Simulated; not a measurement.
# AsCuTb, r2SCAN: a self-consistent calculation at fixed positions

Program: an electronic-structure code (development build), plane waves with its own PAW datasets. The cell is a known structure type with other elements put in, at an estimated volume. It was generated, and needn't be a real material.

## Input

Lengths are in Å, energies in eV and positions fractional. Keys for the starting density, mixing and convergence are left out.

```yaml
crystal:
  lattice:
    - [2.058685, 3.565747, 0.0]
    - [-2.058685, 3.565747, 0.0]
    - [0.0, 0.0, 6.676231]
  atoms:
    - { symbol: As, position: [0.3333, 0.3334, 0.226] }
    - { symbol: Cu, position: [0.3333, 0.3334, 0.631] }
    - { symbol: Tb, position: [0.0, 0.0, 0.0] }
kpoints:
  mp_grid: { grid: [5, 5, 3], shift: [0.0, 0.0, 0.0] }
magnetization:
  spin_polarized: false
scf:
  occupations: { method: cold, width: 0.1481 }
hamiltonian:
  pseudopotentials: { kind: paw }
  xc: r2scan
basis:
  ecutwfc: 500
```

## Result

- Free energy: -21446.4997 eV per cell, -7148.8332 eV per atom (its zero depends on the PAW datasets)
- Energy extrapolated to zero smearing: -21446.5051 eV per cell
- Valence electrons: 53
- k-points at the start of the run: 38 (the crystal's symmetry wasn't imposed)
- Spin: not polarised

Electrons near each atom are the smooth valence density's integral over a sphere (radii in Å: As 1.40, Cu 1.40, Tb 1.40). The spheres may overlap, only waves up to 11 Å⁻¹ are summed, and the values aren't ionic charges.

| Atom | Electrons |
|---|---|
| As 1 | 14.06 |
| Cu 2 | 18.02 |
| Tb 3 | 16.72 |

Long-wave Fourier components of the smooth valence density, as its integral over the cell times exp(-iG·r), in electrons:

| h k l | d, Å | Re | Im |
|---|---|---|---|
| 0 0 1 | 6.676 | 6.58 | -0.61 |
| 1 0 0 | 3.566 | -0.44 | -23.2 |
| 0 1 0 | 3.566 | -0.46 | -23.2 |
| 1 1 0 | 3.566 | -0.44 | 23.2 |
| 0 0 2 | 3.338 | 0.96 | -18.6 |
| 1 0 1 | 3.145 | 16.8 | 6.94 |
| 1 0 -1 | 3.145 | 15.6 | 7.62 |
| 0 1 1 | 3.145 | 16.8 | 6.92 |
| 0 1 -1 | 3.145 | 15.6 | 7.62 |
| 1 1 1 | 3.145 | 15.6 | -7.62 |
| 1 1 -1 | 3.145 | 16.8 | -6.92 |
| 0 1 2 | 2.437 | 0.80 | 15.8 |
| 0 1 -2 | 2.437 | 27.9 | 0.04 |
| 1 0 2 | 2.437 | 0.78 | 15.8 |

A later search on this cell and these settings reached a state 3.4 meV per atom lower, so the state above isn't the ground state.
